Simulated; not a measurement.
# Cl4Cu2Mn, PBEsol: a self-consistent calculation at fixed positions

Program: an electronic-structure code (development build), plane waves with its own PAW datasets. The cell is a known structure type with other elements put in, at an estimated volume. It was generated, and needn't be a real material.

## Input

Lengths are in Å, energies in eV and positions fractional. Keys for the starting density, mixing and convergence are left out.

```yaml
crystal:
  lattice:
    - [6.3735987, 0.0, 0.0]
    - [0.0, 6.3735987, 0.0]
    - [0.0, 0.0, 3.70093023]
  atoms:
    - { symbol: Cl, position: [0.23214, 0.23214, 0.0] }
    - { symbol: Cl, position: [0.76786, 0.23214, 0.0] }
    - { symbol: Cl, position: [0.76786, 0.76786, 0.0] }
    - { symbol: Cl, position: [0.23214, 0.76786, 0.0] }
    - { symbol: Cu, position: [0.0, 0.5, 0.5] }
    - { symbol: Cu, position: [0.5, 0.0, 0.5] }
    - { symbol: Mn, position: [0.0, 0.0, 0.0] }
kpoints:
  mp_grid: { grid: [3, 3, 5], shift: [0.5, 0.5, 0.0] }
magnetization:
  spin_polarized: false
scf:
  occupations: { method: fermi_dirac }
  lower_state_search: "off"
hamiltonian:
  pseudopotentials: { kind: paw }
  xc: pbesol
basis:
  ecutwfc: 420
```

## Result

- Free energy: -21288.7181 eV per cell, -3041.2454 eV per atom (its zero depends on the PAW datasets)
- Energy extrapolated to zero smearing: -21288.5668 eV per cell
- Valence electrons: 81
- k-points at the start of the run: 9
- Spin: not polarised

Electrons near each atom are the smooth valence density's integral over a sphere (radii in Å: Cl 1.28, Cu 1.40, Mn 1.40). The spheres may overlap, only waves up to 11 Å⁻¹ are summed, and the values aren't ionic charges.

| Atom | Electrons |
|---|---|
| Cl 1 | 6.28 |
| Cl 2 | 6.28 |
| Cl 3 | 6.28 |
| Cl 4 | 6.28 |
| Cu 5 | 17.85 |
| Cu 6 | 17.85 |
| Mn 7 | 15.44 |

Long-wave Fourier components of the smooth valence density, as its integral over the cell times exp(-iG·r), in electrons:

| h k l | d, Å | Re | Im |
|---|---|---|---|
| 0 1 0 | 6.374 | 16.3 | 0.00 |
| 1 0 0 | 6.374 | 16.3 | 0.00 |
| 1 1 0 | 4.507 | -20.5 | 0.00 |
| 1 -1 0 | 4.507 | -20.5 | 0.00 |
| 0 0 1 | 3.701 | -2.21 | 0.00 |
| 0 1 1 | 3.200 | 12.5 | 0.00 |
| 0 1 -1 | 3.200 | 12.5 | 0.00 |
| 1 0 1 | 3.200 | 12.5 | 0.00 |
| 1 0 -1 | 3.200 | 12.5 | 0.00 |
| 0 2 0 | 3.187 | 25.9 | 0.00 |
| 2 0 0 | 3.187 | 25.9 | 0.00 |
| 1 1 1 | 2.860 | 38.7 | 0.00 |
| 1 1 -1 | 2.860 | 38.7 | 0.00 |
| 1 -1 1 | 2.860 | 38.7 | 0.00 |

This state isn't known to be the ground state.
